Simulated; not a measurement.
# Nd2O2Sm2, PBE +U: a self-consistent calculation at fixed positions

Program: an electronic-structure code (development build), plane waves with its own PAW datasets. The cell is a known structure type with other elements put in, at an estimated volume. It was generated, and needn't be a real material.

## Input

Lengths are in Å, energies in eV and positions fractional. Keys for the starting density, mixing and convergence are left out.

```yaml
crystal:
  lattice:
    - [4.048974, 0.0, 0.0]
    - [0.0, 4.048974, 0.0]
    - [0.0, 0.0, 7.433622]
  atoms:
    - { symbol: Nd, position: [0.25, 0.25, 0.15763], spin: 3.0 }
    - { symbol: Nd, position: [0.75, 0.75, 0.84237], spin: 3.0 }
    - { symbol: O, position: [0.75, 0.25, 0.0] }
    - { symbol: O, position: [0.25, 0.75, 0.0] }
    - { symbol: Sm, position: [0.25, 0.25, 0.64087], spin: 5.0 }
    - { symbol: Sm, position: [0.75, 0.75, 0.35913], spin: 5.0 }
kpoints:
  mp_grid: { grid: [5, 5, 3], shift: [0.0, 0.0, 0.0] }
magnetization:
  spin_polarized: true
scf:
  occupations: { method: fermi_dirac, width: 0.0502 }
hamiltonian:
  pseudopotentials: { kind: paw }
  xc: pbe
  hubbard:
    projectors: all-electron-ortho-atomic
    sites:
      - { species: Nd, l: f, u_eff: 7.26 }
      - { species: Sm, l: f, u_eff: 3.77 }
      - { species: O, l: p, u_eff: 5.66 }
    double_counting: amf
basis:
  ecutwfc: 420
```

## Result

- Free energy: -32308.2457 eV per cell, -5384.7076 eV per atom (its zero depends on the PAW datasets)
- Energy extrapolated to zero smearing: -32308.2324 eV per cell
- Valence electrons: 72
- k-points at the start of the run: 38 (the crystal's symmetry wasn't imposed)
- Spin: collinear
- Total spin moment of the cell: about 0.2 μB

Electrons near each atom are the smooth valence density's integral over a sphere (radii in Å: Nd 1.40, O 0.95, Sm 1.40). The spheres may overlap, only waves up to 11 Å⁻¹ are summed, and the values aren't ionic charges. The spin moments are the program's own, from other spheres that don't overlap.

| Atom | Electrons | Spin moment, μB |
|---|---|---|
| Nd 1 | 12.00 | 0.07 |
| Nd 2 | 12.00 | 0.07 |
| O 3 | 5.69 | 0.01 |
| O 4 | 5.69 | 0.01 |
| Sm 5 | 13.92 | 0.01 |
| Sm 6 | 13.92 | 0.01 |

Long-wave Fourier components of the smooth valence density, as its integral over the cell times exp(-iG·r), in electrons:

| h k l | d, Å | Re | Im |
|---|---|---|---|
| 0 0 1 | 7.434 | 6.86 | 0.00 |
| 0 0 2 | 3.717 | -0.60 | 0.00 |
| 0 1 1 | 3.556 | 2.00 | 0.00 |
| 0 1 -1 | 3.556 | -2.00 | 0.00 |
| 1 0 1 | 3.556 | 2.00 | 0.00 |
| 1 0 -1 | 3.556 | -2.00 | 0.00 |
| 1 1 0 | 2.863 | -20.7 | 0.00 |
| 1 -1 0 | 2.863 | 20.6 | 0.00 |
| 0 1 2 | 2.738 | -26.8 | 0.00 |
| 0 1 -2 | 2.738 | 26.8 | 0.00 |
| 1 0 2 | 2.738 | -26.8 | 0.00 |
| 1 0 -2 | 2.738 | 26.8 | 0.00 |
| 1 1 1 | 2.672 | 11.7 | 0.00 |
| 1 1 -1 | 2.672 | 11.7 | 0.00 |

This state isn't known to be the ground state. An open f shell has many self-consistent states, and a run often ends in a higher one.
